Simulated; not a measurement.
# S4K2Cr2, PBEsol with spin-orbit coupling: a self-consistent calculation at fixed positions

Program: an electronic-structure code (development build), plane waves with its own PAW datasets. The cell matches entry 1538538 of the Crystallography Open Database, at 1.032 times its volume per atom.

## Input

Lengths are in Å, energies in eV and positions fractional. Keys for the starting density, mixing and convergence are left out.

```yaml
crystal:
  lattice:
    - [1.827851, 3.16593, 0.0]
    - [5.483551, -3.16593, 0.0]
    - [0.0, -2.110617, 7.126828]
  atoms:
    - { symbol: S, position: [0.414, 0.862, 0.828] }
    - { symbol: S, position: [0.914, 0.362, 0.828] }
    - { symbol: S, position: [0.086, 0.638, 0.172] }
    - { symbol: S, position: [0.586, 0.138, 0.172] }
    - { symbol: K, position: [0.25, 0.25, 0.5] }
    - { symbol: K, position: [0.75, 0.75, 0.5] }
    - { symbol: Cr, position: [0.0, 0.0, 0.0], spin: 3, spin_axis: [0.0, -0.28396, 0.95884] }
    - { symbol: Cr, position: [0.5, 0.5, 0.0], spin: 3, spin_axis: [0.0, -0.28396, 0.95884] }
kpoints:
  mp_grid: { grid: [5, 3, 3], shift: [0.0, 0.5, 0.5] }
magnetization:
  noncollinear: true
  spin_orbit: true
scf:
  occupations: { method: fermi_dirac }
hamiltonian:
  pseudopotentials: { kind: paw_fr }
  xc: pbesol
basis:
  ecutwfc: 420
```

## Result

- Free energy: -13277.8357 eV per cell, -1659.7295 eV per atom (its zero depends on the PAW datasets)
- Energy extrapolated to zero smearing: -13277.8349 eV per cell
- Valence electrons: 70
- k-points at the start of the run: 23
- Spin: spinor wavefunctions
- Total spin moment of the cell: about (0.0, -1.7, 5.8) μB

Electrons near each atom are the smooth valence density's integral over a sphere (radii in Å: S 1.32, K 1.40, Cr 1.40). The spheres may overlap, only waves up to 11 Å⁻¹ are summed, and the values aren't ionic charges. The spin moments are the program's own, under a smooth weight round each atom that overlaps its neighbours', so an atom can show some of a neighbour's spin and they needn't add up to the total.

| Atom | Electrons | Spin moment (x, y, z), μB |
|---|---|---|
| S 1 | 5.38 | 0.00, 0.00, 0.01 |
| S 2 | 5.38 | 0.00, 0.00, 0.01 |
| S 3 | 5.38 | 0.00, 0.00, 0.01 |
| S 4 | 5.38 | 0.00, 0.00, 0.01 |
| K 5 | 7.87 | 0.00, 0.00, 0.00 |
| K 6 | 7.87 | 0.00, 0.00, 0.00 |
| Cr 7 | 13.33 | 0.00, -0.76, 2.56 |
| Cr 8 | 13.33 | 0.00, -0.76, 2.56 |

Long-wave Fourier components of the smooth valence density, as its integral over the cell times exp(-iG·r), in electrons:

| h k l | d, Å | Re | Im |
|---|---|---|---|
| 0 0 1 | 7.127 | 19.9 | 0.00 |
| 0 0 2 | 3.563 | 24.3 | 0.00 |
| 1 1 0 | 3.132 | 6.85 | 0.00 |
| 0 2 0 | 3.132 | 6.85 | 0.00 |
| 1 -1 -1 | 3.132 | 6.85 | 0.00 |
| 1 -1 0 | 3.036 | 18.7 | 0.00 |
| 1 1 -1 | 3.036 | 18.7 | 0.00 |
| 0 2 1 | 3.036 | 18.7 | 0.00 |
| 1 1 1 | 2.724 | 33.6 | 0.00 |
| 0 2 -1 | 2.724 | 33.6 | 0.00 |
| 1 -1 -2 | 2.724 | 33.6 | 0.00 |
| 1 -1 1 | 2.544 | 2.72 | 0.00 |
| 1 1 -2 | 2.544 | 2.72 | 0.00 |
| 0 2 2 | 2.544 | 2.72 | 0.00 |

This state isn't known to be the ground state.
